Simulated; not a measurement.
# FeSnAg2S4, PBE: a self-consistent calculation at fixed positions

Program: an electronic-structure code (development build), plane waves with its own PAW datasets. The cell is disordered. It was generated, and needn't be a real material.

## Input

Lengths are in Å, energies in eV and positions fractional. Keys for the starting density, mixing and convergence are left out.

```yaml
crystal:
  lattice:
    - [5.452563, -0.255969, 0.19887]
    - [0.026489, 6.069773, -0.940395]
    - [0.286487, -1.139751, 6.018473]
  atoms:
    - { symbol: Fe, position: [0.343666, 0.364094, 0.672228] }
    - { symbol: Sn, position: [0.806275, 0.071404, 0.522301] }
    - { symbol: Ag, position: [0.415271, 0.66726, 0.354822] }
    - { symbol: Ag, position: [0.975635, 0.676325, 0.053774] }
    - { symbol: S, position: [0.044074, 0.277838, 0.199251] }
    - { symbol: S, position: [0.514878, 0.809726, 0.94337] }
    - { symbol: S, position: [0.163409, 0.972502, 0.785607] }
    - { symbol: S, position: [0.822185, 0.567745, 0.583357] }
kpoints:
  mp_grid: { grid: [4, 3, 3], shift: [0.5, 0.5, 0.5] }
magnetization:
  spin_polarized: false
scf:
  occupations: { method: fermi_dirac }
  lower_state_search: "off"
hamiltonian:
  pseudopotentials: { kind: paw }
  xc: pbe
basis:
  ecutwfc: 420
```

## Result

- Free energy: -29288.4800 eV per cell, -3661.0600 eV per atom (its zero depends on the PAW datasets)
- Energy extrapolated to zero smearing: -29288.2722 eV per cell
- Valence electrons: 92
- k-points at the start of the run: 18
- Spin: not polarised

Electrons near each atom are the smooth valence density's integral over a sphere (radii in Å: Fe 1.40, Sn 1.40, Ag 1.40, S 1.32). The spheres may overlap, only waves up to 11 Å⁻¹ are summed, and the values aren't ionic charges.

| Atom | Electrons |
|---|---|
| Fe 1 | 14.88 |
| Sn 2 | 11.98 |
| Ag 3 | 17.81 |
| Ag 4 | 17.82 |
| S 5 | 5.00 |
| S 6 | 5.01 |
| S 7 | 5.04 |
| S 8 | 5.02 |

Long-wave Fourier components of the smooth valence density, as its integral over the cell times exp(-iG·r), in electrons:

| h k l | d, Å | Re | Im |
|---|---|---|---|
| 0 1 0 | 5.789 | -13.5 | 16.2 |
| 0 0 1 | 5.762 | -9.78 | -0.41 |
| 1 0 0 | 5.439 | 2.41 | -7.58 |
| 0 1 -1 | 4.994 | -20.3 | 10.2 |
| 1 0 1 | 4.123 | 21.9 | -3.73 |
| 1 -1 0 | 4.000 | 7.77 | 12.3 |
| 1 1 0 | 3.928 | 4.27 | 12.3 |
| 1 -1 1 | 3.845 | 1.83 | -12.4 |
| 1 0 -1 | 3.806 | 14.8 | 1.79 |
| 0 1 1 | 3.540 | 15.4 | 17.6 |
| 1 1 -1 | 3.532 | -7.78 | 7.93 |
| 1 1 1 | 3.019 | -28.2 | -5.74 |
| 0 2 -1 | 3.018 | 9.73 | -9.98 |
| 0 1 -2 | 3.007 | 20.0 | 5.94 |

This state isn't known to be the ground state.
